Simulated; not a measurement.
# F4In2Ag2, PBE: a self-consistent calculation at fixed positions

Program: an electronic-structure code (development build), plane waves with its own PAW datasets. The cell is a known structure type with other elements put in, at an estimated volume. It was generated, and needn't be a real material.

## Input

Lengths are in Å, energies in eV and positions fractional. Keys for the starting density, mixing and convergence are left out.

```yaml
crystal:
  lattice:
    - [0.0, 5.378599, 0.0]
    - [5.378599, 0.0, 0.0]
    - [2.689299, 2.689299, -5.272807]
  atoms:
    - { symbol: F, position: [0.375, 0.375, 0.75] }
    - { symbol: F, position: [0.625, 0.125, 0.25] }
    - { symbol: F, position: [0.875, 0.875, 0.75] }
    - { symbol: F, position: [0.125, 0.625, 0.25] }
    - { symbol: In, position: [0.5, 0.5, 0.0] }
    - { symbol: In, position: [0.25, 0.75, 0.5] }
    - { symbol: Ag, position: [0.0, 0.0, 0.0] }
    - { symbol: Ag, position: [0.75, 0.25, 0.5] }
kpoints:
  mp_grid: { grid: [4, 4, 4], shift: [0.0, 0.0, 0.5] }
magnetization:
  spin_polarized: false
scf:
  occupations: { method: fermi_dirac }
  lower_state_search: "off"
hamiltonian:
  pseudopotentials: { kind: paw }
  xc: pbe
total_charge: 2
basis:
  ecutwfc: 420
```

## Result

- Free energy: -29622.9461 eV per cell, -3702.8683 eV per atom (its zero depends on the PAW datasets)
- Energy extrapolated to zero smearing: -29622.9237 eV per cell
- Valence electrons: 90
- k-points at the start of the run: 11
- Spin: not polarised

Electrons near each atom are the smooth valence density's integral over a sphere (radii in Å: F 0.96, In 1.40, Ag 1.40). The spheres may overlap, only waves up to 11 Å⁻¹ are summed, and the values aren't ionic charges.

| Atom | Electrons |
|---|---|
| F 1 | 6.61 |
| F 2 | 6.61 |
| F 3 | 6.61 |
| F 4 | 6.61 |
| In 5 | 11.01 |
| In 6 | 11.01 |
| Ag 7 | 17.76 |
| Ag 8 | 17.76 |

Long-wave Fourier components of the smooth valence density, as its integral over the cell times exp(-iG·r), in electrons:

| h k l | d, Å | Re | Im |
|---|---|---|---|
| 0 1 0 | 4.791 | 5.99 | -5.99 |
| 0 1 1 | 4.791 | 5.99 | 5.99 |
| 1 0 0 | 4.791 | 5.99 | 5.99 |
| 1 0 1 | 4.791 | 5.99 | -5.99 |
| 1 1 0 | 3.085 | 41.1 | 22.1 |
| 1 1 2 | 3.085 | 41.1 | -22.1 |
| 1 -1 1 | 3.085 | 41.1 | 22.1 |
| 1 -1 -1 | 3.085 | 41.1 | -22.1 |
| 0 1 2 | 2.942 | 5.15 | -5.15 |
| 0 1 -1 | 2.942 | 5.15 | 5.15 |
| 1 0 2 | 2.942 | 5.15 | 5.15 |
| 1 0 -1 | 2.942 | 5.15 | -5.15 |
| 0 2 1 | 2.689 | 16.6 | 0.00 |
| 2 0 1 | 2.689 | 16.6 | 0.00 |

This state isn't known to be the ground state.
